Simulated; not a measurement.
# SnSe4Cu2Hg, a composed functional: a self-consistent calculation at fixed positions

Program: an electronic-structure code (development build), plane waves with its own PAW datasets. The cell is strained, with displaced atoms. It was generated, and needn't be a real material.

## Input

Lengths are in Å, energies in eV and positions fractional. Keys for the starting density, mixing and convergence are left out.

```yaml
crystal:
  lattice:
    - [-0.03123, 5.779233, 0.098589]
    - [5.804399, -0.03123, 0.165648]
    - [2.724343, 2.77744, -5.452334]
  atoms:
    - { symbol: Sn, position: [0.502889, 0.499048, 0.006056] }
    - { symbol: Se, position: [0.412758, 0.402586, 0.709046] }
    - { symbol: Se, position: [0.59757, 0.124338, 0.272743] }
    - { symbol: Se, position: [0.869295, 0.881452, 0.731193] }
    - { symbol: Se, position: [0.135073, 0.610277, 0.26515] }
    - { symbol: Cu, position: [0.758664, 0.267539, 0.494658] }
    - { symbol: Cu, position: [0.255378, 0.737714, 0.501675] }
    - { symbol: Hg, position: [0.009555, 0.99813, 0.998503] }
kpoints:
  mp_grid: { grid: [4, 4, 3], shift: [0.5, 0.0, 0.0] }
magnetization:
  spin_polarized: false
scf:
  occupations: { method: fermi_dirac }
  lower_state_search: "off"
hamiltonian:
  pseudopotentials: { kind: paw }
  xc:
    exchange: { pbe: { weight: 1.0, kappa: 0.84, mu: 0.1862 } }
    correlation: lda
basis:
  ecutwfc: 420
```

## Result

- Free energy: -55156.9804 eV per cell, -6894.6225 eV per atom (its zero depends on the PAW datasets)
- Energy extrapolated to zero smearing: -55156.9757 eV per cell
- Valence electrons: 136
- k-points at the start of the run: 24
- Spin: not polarised

Electrons near each atom are the smooth valence density's integral over a sphere (radii in Å: Sn 1.40, Se 1.40, Cu 1.40, Hg 1.40). The spheres may overlap, only waves up to 11 Å⁻¹ are summed, and the values aren't ionic charges.

| Atom | Electrons |
|---|---|
| Sn 1 | 12.48 |
| Se 2 | 15.23 |
| Se 3 | 15.21 |
| Se 4 | 15.19 |
| Se 5 | 15.28 |
| Cu 6 | 18.68 |
| Cu 7 | 18.67 |
| Hg 8 | 18.65 |

Long-wave Fourier components of the smooth valence density, as its integral over the cell times exp(-iG·r), in electrons:

| h k l | d, Å | Re | Im |
|---|---|---|---|
| 0 0 1 | 5.575 | -14.7 | -1.01 |
| 0 1 0 | 5.269 | 0.40 | 0.70 |
| 1 0 0 | 5.204 | 1.34 | -0.32 |
| 1 0 1 | 5.058 | 3.07 | 0.30 |
| 0 1 1 | 5.026 | 6.83 | 2.16 |
| 1 -1 0 | 4.117 | -7.02 | -0.44 |
| 1 1 1 | 4.067 | -7.10 | 0.59 |
| 1 1 0 | 3.392 | 55.5 | 43.2 |
| 1 -1 1 | 3.338 | 50.8 | 43.9 |
| 1 -1 -1 | 3.286 | 51.1 | -47.1 |
| 0 1 -1 | 3.214 | 11.3 | 0.74 |
| 1 1 2 | 3.188 | 52.2 | -47.0 |
| 1 0 -1 | 3.176 | 10.3 | -0.65 |
| 1 0 2 | 3.077 | 4.80 | 1.19 |

This state isn't known to be the ground state.
